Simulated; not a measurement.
# Rb2IO4Lu, r2SCAN: a self-consistent calculation at fixed positions

Program: an electronic-structure code (development build), plane waves with its own PAW datasets. The cell is a known structure type with other elements put in, at an estimated volume. It was generated, and needn't be a real material.

## Input

Lengths are in Å, energies in eV and positions fractional. Keys for the starting density, mixing and convergence are left out.

```yaml
crystal:
  lattice:
    - [4.082788, 0.0, 0.0]
    - [0.0, 4.082788, 0.0]
    - [0.0, 0.0, 10.065415]
  atoms:
    - { symbol: Rb, position: [0.5, 0.5, 0.7428] }
    - { symbol: Rb, position: [0.5, 0.5, 0.2572] }
    - { symbol: I, position: [0.0, 0.0, 0.5] }
    - { symbol: O, position: [0.5, 0.0, 0.86] }
    - { symbol: O, position: [0.0, 0.5, 0.86] }
    - { symbol: O, position: [0.5, 0.0, 0.14] }
    - { symbol: O, position: [0.0, 0.5, 0.14] }
    - { symbol: Lu, position: [0.0, 0.0, 0.0] }
kpoints:
  mp_grid: { grid: [5, 5, 2], shift: [0.5, 0.5, 0.5] }
magnetization:
  spin_polarized: false
scf:
  occupations: { method: fermi_dirac }
  lower_state_search: "off"
hamiltonian:
  pseudopotentials: { kind: paw }
  xc: r2scan
basis:
  ecutwfc: 500
```

## Result

- Free energy: -31098.7728 eV per cell, -3887.3466 eV per atom (its zero depends on the PAW datasets)
- Energy extrapolated to zero smearing: -31098.5592 eV per cell
- Valence electrons: 84
- k-points at the start of the run: 6
- Spin: not polarised

Electrons near each atom are the smooth valence density's integral over a sphere (radii in Å: Rb 1.40, I 1.40, O 0.95, Lu 1.40). The spheres may overlap, only waves up to 11 Å⁻¹ are summed, and the values aren't ionic charges.

| Atom | Electrons |
|---|---|
| Rb 1 | 7.66 |
| Rb 2 | 7.66 |
| I 3 | 15.01 |
| O 4 | 5.48 |
| O 5 | 5.48 |
| O 6 | 5.48 |
| O 7 | 5.48 |
| Lu 8 | 22.61 |

Long-wave Fourier components of the smooth valence density, as its integral over the cell times exp(-iG·r), in electrons:

| h k l | d, Å | Re | Im |
|---|---|---|---|
| 0 0 1 | 10.065 | 22.0 | 0.00 |
| 0 0 2 | 5.033 | 17.7 | 0.00 |
| 0 1 0 | 4.083 | 20.9 | 0.00 |
| 1 0 0 | 4.083 | 20.9 | 0.00 |
| 0 1 1 | 3.783 | 7.69 | 0.00 |
| 0 1 -1 | 3.783 | 7.69 | 0.00 |
| 1 0 1 | 3.783 | 7.69 | 0.00 |
| 1 0 -1 | 3.783 | 7.69 | 0.00 |
| 0 0 3 | 3.355 | -8.19 | 0.00 |
| 0 1 2 | 3.171 | 37.2 | 0.00 |
| 0 1 -2 | 3.171 | 37.2 | 0.00 |
| 1 0 2 | 3.171 | 37.2 | 0.00 |
| 1 0 -2 | 3.171 | 37.2 | 0.00 |
| 1 1 0 | 2.887 | 17.1 | 0.00 |

This state isn't known to be the ground state.
